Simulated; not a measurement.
# InTl2Zn6, RPBE: a self-consistent calculation at fixed positions

Program: an electronic-structure code (development build), plane waves with its own PAW datasets. The cell is a known structure type with other elements put in, at an estimated volume. It was generated, and needn't be a real material.

## Input

Lengths are in Å, energies in eV and positions fractional. Keys for the starting density, mixing and convergence are left out.

```yaml
crystal:
  lattice:
    - [0.0, 4.495785, 4.495785]
    - [4.495785, 0.0, 4.495785]
    - [4.495785, 4.495785, 0.0]
  atoms:
    - { symbol: In, position: [0.0, 0.0, 0.0] }
    - { symbol: Tl, position: [0.25, 0.25, 0.25] }
    - { symbol: Tl, position: [0.75, 0.75, 0.75] }
    - { symbol: Zn, position: [0.76, 0.24, 0.24] }
    - { symbol: Zn, position: [0.24, 0.76, 0.24] }
    - { symbol: Zn, position: [0.24, 0.76, 0.76] }
    - { symbol: Zn, position: [0.76, 0.24, 0.76] }
    - { symbol: Zn, position: [0.24, 0.24, 0.76] }
    - { symbol: Zn, position: [0.76, 0.76, 0.24] }
kpoints:
  mp_grid: { grid: [4, 4, 4], shift: [0.0, 0.0, 0.0] }
magnetization:
  spin_polarized: false
scf:
  occupations: { method: gaussian, width: 0.0326 }
  lower_state_search: "off"
hamiltonian:
  pseudopotentials: { kind: paw }
  xc: rpbe
basis:
  ecutwfc: 420
```

## Result

- Free energy: -48461.1206 eV per cell, -5384.5690 eV per atom (its zero depends on the PAW datasets)
- Energy extrapolated to zero smearing: -48461.1173 eV per cell
- Valence electrons: 111
- k-points at the start of the run: 8
- Spin: not polarised

Electrons near each atom are the smooth valence density's integral over a sphere (radii in Å: In 1.40, Tl 1.40, Zn 1.40). The spheres may overlap, only waves up to 11 Å⁻¹ are summed, and the values aren't ionic charges.

| Atom | Electrons |
|---|---|
| In 1 | 13.00 |
| Tl 2 | 11.37 |
| Tl 3 | 11.37 |
| Zn 4 | 11.37 |
| Zn 5 | 11.37 |
| Zn 6 | 11.37 |
| Zn 7 | 11.37 |
| Zn 8 | 11.37 |
| Zn 9 | 11.37 |

Long-wave Fourier components of the smooth valence density, as its integral over the cell times exp(-iG·r), in electrons:

| h k l | d, Å | Re | Im |
|---|---|---|---|
| 0 0 1 | 5.191 | 14.5 | 0.00 |
| 0 1 0 | 5.191 | 14.5 | 0.00 |
| 1 0 0 | 5.191 | 14.5 | 0.00 |
| 1 1 1 | 5.191 | 14.5 | 0.00 |
| 0 1 1 | 4.496 | 11.1 | 0.00 |
| 1 0 1 | 4.496 | 11.1 | 0.00 |
| 1 1 0 | 4.496 | 11.1 | 0.00 |
| 0 1 -1 | 3.179 | 5.63 | 0.00 |
| 1 0 -1 | 3.179 | 5.63 | 0.00 |
| 1 1 2 | 3.179 | 5.63 | 0.00 |
| 1 2 1 | 3.179 | 5.63 | 0.00 |
| 1 -1 0 | 3.179 | 5.63 | 0.00 |
| 2 1 1 | 3.179 | 5.63 | 0.00 |
| 0 1 2 | 2.711 | 5.85 | 0.00 |

This state isn't known to be the ground state.
